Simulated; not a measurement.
# Se4Mo2, a composed functional: a self-consistent calculation at fixed positions

Program: an electronic-structure code (development build), plane waves with its own PAW datasets. The cell is a slab in vacuum. It was generated, and needn't be a real material.

## Input

Lengths are in Å, energies in eV and positions fractional. Keys for the starting density, mixing and convergence are left out.

```yaml
crystal:
  lattice:
    - [13.150247, 0.0, 0.0]
    - [-0.420412, 3.234489, 0.0]
    - [0.0, 0.0, 19.1655057]
  atoms:
    - { symbol: Se, position: [0.613331, 0.42859, 0.47415588] }
    - { symbol: Se, position: [0.13108, 0.755078, 0.44350513] }
    - { symbol: Se, position: [0.836999, 0.528684, 0.50315253] }
    - { symbol: Se, position: [0.348309, 0.765839, 0.48027323] }
    - { symbol: Mo, position: [0.195255, 0.756125, 0.55649488] }
    - { symbol: Mo, position: [0.72742, 0.950215, 0.53731248] }
kpoints:
  mp_grid: { grid: [2, 6, 1], shift: [0.0, 0.5, 0.0] }
magnetization:
  spin_polarized: false
scf:
  occupations: { method: gaussian, width: 0.0383 }
  lower_state_search: "off"
hamiltonian:
  pseudopotentials: { kind: paw }
  xc:
    exchange: { pbe: { weight: 1.0, kappa: 0.737, mu: 0.1377 } }
    correlation: pbe
efield:
  axis: 3
  dipole_correction: true
basis:
  ecutwfc: 420
```

## Result

- Free energy: -31492.8328 eV per cell, -5248.8055 eV per atom (its zero depends on the PAW datasets)
- Energy extrapolated to zero smearing: -31492.8321 eV per cell
- Valence electrons: 92
- k-points at the start of the run: 6
- Spin: not polarised

Electrons near each atom are the smooth valence density's integral over a sphere (radii in Å: Se 1.40, Mo 1.40). The spheres may overlap, only waves up to 11 Å⁻¹ are summed, and the values aren't ionic charges.

| Atom | Electrons |
|---|---|
| Se 1 | 14.98 |
| Se 2 | 14.89 |
| Se 3 | 15.39 |
| Se 4 | 14.76 |
| Mo 5 | 12.41 |
| Mo 6 | 12.93 |

Long-wave Fourier components of the smooth valence density, as its integral over the cell times exp(-iG·r), in electrons:

| h k l | d, Å | Re | Im |
|---|---|---|---|
| 0 0 1 | 19.166 | -88.3 | -1.80 |
| 1 0 0 | 13.041 | 0.46 | 0.02 |
| 1 0 1 | 10.781 | -2.62 | -0.47 |
| 1 0 -1 | 10.781 | 3.04 | -1.70 |
| 0 0 2 | 9.583 | 77.9 | 3.66 |
| 1 0 2 | 7.722 | 3.40 | 2.62 |
| 1 0 -2 | 7.722 | -7.40 | 5.35 |
| 2 0 0 | 6.520 | -31.3 | -13.2 |
| 0 0 3 | 6.388 | -63.1 | -5.56 |
| 2 0 1 | 6.173 | 27.4 | 6.25 |
| 2 0 -1 | 6.173 | 32.5 | 16.7 |
| 1 0 3 | 5.737 | -3.08 | -5.54 |
| 1 0 -3 | 5.737 | 11.9 | -10.2 |
| 2 0 2 | 5.391 | -21.5 | 2.76 |

This state isn't known to be the ground state.
